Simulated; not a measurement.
# Ag2Pb, a composed functional: a self-consistent calculation at fixed positions

Program: an electronic-structure code (development build), plane waves with its own PAW datasets. The cell is a known structure type with other elements put in, at an estimated volume. It was generated, and needn't be a real material.

## Input

Lengths are in Å, energies in eV and positions fractional. Keys for the starting density, mixing and convergence are left out.

```yaml
crystal:
  lattice:
    - [4.647359, 0.0, 0.0]
    - [-2.32368, 4.024735, 0.0]
    - [0.0, 0.0, 4.070984]
  atoms:
    - { symbol: Ag, position: [0.3333, 0.6667, 0.5] }
    - { symbol: Ag, position: [0.6666, 0.3333, 0.5] }
    - { symbol: Pb, position: [0.0, 0.0, 0.0] }
kpoints:
  mp_grid: { grid: [3, 3, 3], shift: [0, 0, 0] }
magnetization:
  spin_polarized: false
scf:
  occupations: { method: fermi_dirac }
hamiltonian:
  pseudopotentials: { kind: paw }
  xc:
    exchange: pbe
    correlation: pbe
    exx: { coeff: 0.189, omega: 0.2 }
basis:
  ecutwfc: 420
```

## Result

The hybrid ran on the mesh above. Its free energy and density were then corrected to a 5×5×5 mesh, by adding the change that a PBE run showed between the two meshes.

- Free energy: -27094.4518 eV per cell, -9031.4839 eV per atom (its zero depends on the PAW datasets)
- Valence electrons: 52
- k-points at the start of the run: 8
- Spin: not polarised

Electrons near each atom are the smooth valence density's integral over a sphere (radii in Å: Ag 1.40, Pb 1.40). The spheres may overlap, only waves up to 11 Å⁻¹ are summed, and the values aren't ionic charges.

| Atom | Electrons |
|---|---|
| Ag 1 | 18.04 |
| Ag 2 | 18.04 |
| Pb 3 | 11.86 |

Long-wave Fourier components of the smooth valence density, as its integral over the cell times exp(-iG·r), in electrons:

| h k l | d, Å | Re | Im |
|---|---|---|---|
| 0 0 1 | 4.071 | -20.5 | 0.00 |
| 0 1 0 | 4.025 | -5.42 | 0.00 |
| 1 0 0 | 4.025 | -5.43 | 0.00 |
| 1 -1 0 | 4.025 | -5.43 | 0.00 |
| 0 1 1 | 2.862 | 19.3 | 0.00 |
| 0 1 -1 | 2.862 | 19.3 | 0.00 |
| 1 0 1 | 2.862 | 19.3 | 0.00 |
| 1 0 -1 | 2.862 | 19.3 | 0.00 |
| 1 -1 1 | 2.862 | 19.3 | 0.00 |
| 1 -1 -1 | 2.862 | 19.3 | 0.00 |
| 1 1 0 | 2.324 | 25.6 | 0.01 |
| 1 -2 0 | 2.324 | 25.6 | 0.01 |
| 2 -1 0 | 2.324 | 25.6 | 0.01 |
| 0 0 2 | 2.035 | 21.6 | 0.00 |

This state isn't known to be the ground state.
